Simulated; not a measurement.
# Pb3Y, BLYP: a self-consistent calculation at fixed positions

Program: an electronic-structure code (development build), plane waves with its own PAW datasets. The cell is a known structure type with other elements put in, at an estimated volume. It was generated, and needn't be a real material.

## Input

Lengths are in Å, energies in eV and positions fractional. Keys for the starting density, mixing and convergence are left out.

```yaml
crystal:
  lattice:
    - [4.785432, 0.0, 0.0]
    - [0.0, 4.785432, 0.0]
    - [0.0, 0.0, 4.785432]
  atoms:
    - { symbol: Pb, position: [0.0, 0.5, 0.5] }
    - { symbol: Pb, position: [0.5, 0.0, 0.5] }
    - { symbol: Pb, position: [0.5, 0.5, 0.0] }
    - { symbol: "Y", position: [0.0, 0.0, 0.0] }
kpoints:
  mp_grid: { grid: [4, 4, 4], shift: [0.5, 0.5, 0.5] }
magnetization:
  spin_polarized: false
scf:
  occupations: { method: fermi_dirac, width: 0.0137 }
  lower_state_search: "off"
hamiltonian:
  pseudopotentials: { kind: paw }
  xc: blyp
basis:
  ecutwfc: 420
```

## Result

- Free energy: -39665.8317 eV per cell, -9916.4579 eV per atom (its zero depends on the PAW datasets)
- Energy extrapolated to zero smearing: -39665.8317 eV per cell
- Valence electrons: 53
- k-points at the start of the run: 4
- Spin: not polarised

Electrons near each atom are the smooth valence density's integral over a sphere (radii in Å: Pb 1.40, Y 1.40). The spheres may overlap, only waves up to 11 Å⁻¹ are summed, and the values aren't ionic charges.

| Atom | Electrons |
|---|---|
| Pb 1 | 12.14 |
| Pb 2 | 12.14 |
| Pb 3 | 12.14 |
| Y 4 | 8.86 |

Long-wave Fourier components of the smooth valence density, as its integral over the cell times exp(-iG·r), in electrons:

| h k l | d, Å | Re | Im |
|---|---|---|---|
| 0 0 1 | 4.785 | -2.85 | 0.00 |
| 0 1 0 | 4.785 | -2.85 | 0.00 |
| 1 0 0 | 4.785 | -2.85 | 0.00 |
| 0 1 1 | 3.384 | -2.56 | 0.00 |
| 0 1 -1 | 3.384 | -2.56 | 0.00 |
| 1 0 1 | 3.384 | -2.56 | 0.00 |
| 1 0 -1 | 3.384 | -2.56 | 0.00 |
| 1 1 0 | 3.384 | -2.56 | 0.00 |
| 1 -1 0 | 3.384 | -2.56 | 0.00 |
| 1 1 1 | 2.763 | 25.2 | 0.00 |
| 1 1 -1 | 2.763 | 25.2 | 0.00 |
| 1 -1 1 | 2.763 | 25.2 | 0.00 |
| 1 -1 -1 | 2.763 | 25.2 | 0.00 |
| 0 0 2 | 2.393 | 20.8 | 0.00 |

This state isn't known to be the ground state.
